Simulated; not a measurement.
# CHf4, PBE: a self-consistent calculation at fixed positions

Program: an electronic-structure code (development build), plane waves with its own PAW datasets. The system is an isolated atom, molecule or cluster in a periodic box.

## Input

Lengths are in Å, energies in eV and positions fractional. Keys for the starting density, mixing and convergence are left out.

```yaml
crystal:
  lattice:
    - [14.583172, 0.0, 0.0]
    - [0.0, 14.583172, 0.0]
    - [0.0, 0.0, 14.583172]
  atoms:
    - { symbol: C, position: [0.5, 0.5, 0.5] }
    - { symbol: Hf, position: [0.5, 0.329952741, 0.5] }
    - { symbol: Hf, position: [0.670047259, 0.5, 0.5] }
    - { symbol: Hf, position: [0.329952741, 0.5, 0.5] }
    - { symbol: Hf, position: [0.5, 0.670047259, 0.5] }
kpoints:
  mp_grid: { grid: [1, 1, 1], shift: [0.0, 0.0, 0.0] }
magnetization:
  spin_polarized: false
scf:
  occupations: { method: fermi_dirac }
  lower_state_search: "off"
hamiltonian:
  pseudopotentials: { kind: paw }
  xc: pbe
basis:
  ecutwfc: 420
```

## Result

- Free energy: -63117.4688 eV per cell, -12623.4938 eV per atom (its zero depends on the PAW datasets)
- Energy extrapolated to zero smearing: -63117.2303 eV per cell
- Valence electrons: 108
- k-points at the start of the run: 1
- Spin: not polarised

Electrons near each atom are the smooth valence density's integral over a sphere (radii in Å: C 1.06, Hf 1.40). The spheres may overlap, only waves up to 11 Å⁻¹ are summed, and the values aren't ionic charges.

| Atom | Electrons |
|---|---|
| C 1 | 3.42 |
| Hf 2 | 23.59 |
| Hf 3 | 23.59 |
| Hf 4 | 23.59 |
| Hf 5 | 23.59 |

Long-wave Fourier components of the smooth valence density, as its integral over the cell times exp(-iG·r), in electrons:

| h k l | d, Å | Re | Im |
|---|---|---|---|
| 0 0 1 | 14.583 | -105 | 0.00 |
| 0 1 0 | 14.583 | -79.3 | 0.00 |
| 1 0 0 | 14.583 | -79.3 | 0.00 |
| 0 1 1 | 10.312 | 77.5 | 0.00 |
| 0 1 -1 | 10.312 | 77.5 | 0.00 |
| 1 0 1 | 10.312 | 77.5 | 0.00 |
| 1 0 -1 | 10.312 | 77.5 | 0.00 |
| 1 1 0 | 10.312 | 52.0 | 0.00 |
| 1 -1 0 | 10.312 | 52.0 | 0.00 |
| 1 1 1 | 8.420 | -50.9 | 0.00 |
| 1 1 -1 | 8.420 | -50.9 | 0.00 |
| 1 -1 1 | 8.420 | -50.9 | 0.00 |
| 1 -1 -1 | 8.420 | -50.9 | 0.00 |
| 0 0 2 | 7.292 | 98.9 | 0.00 |

This state isn't known to be the ground state.
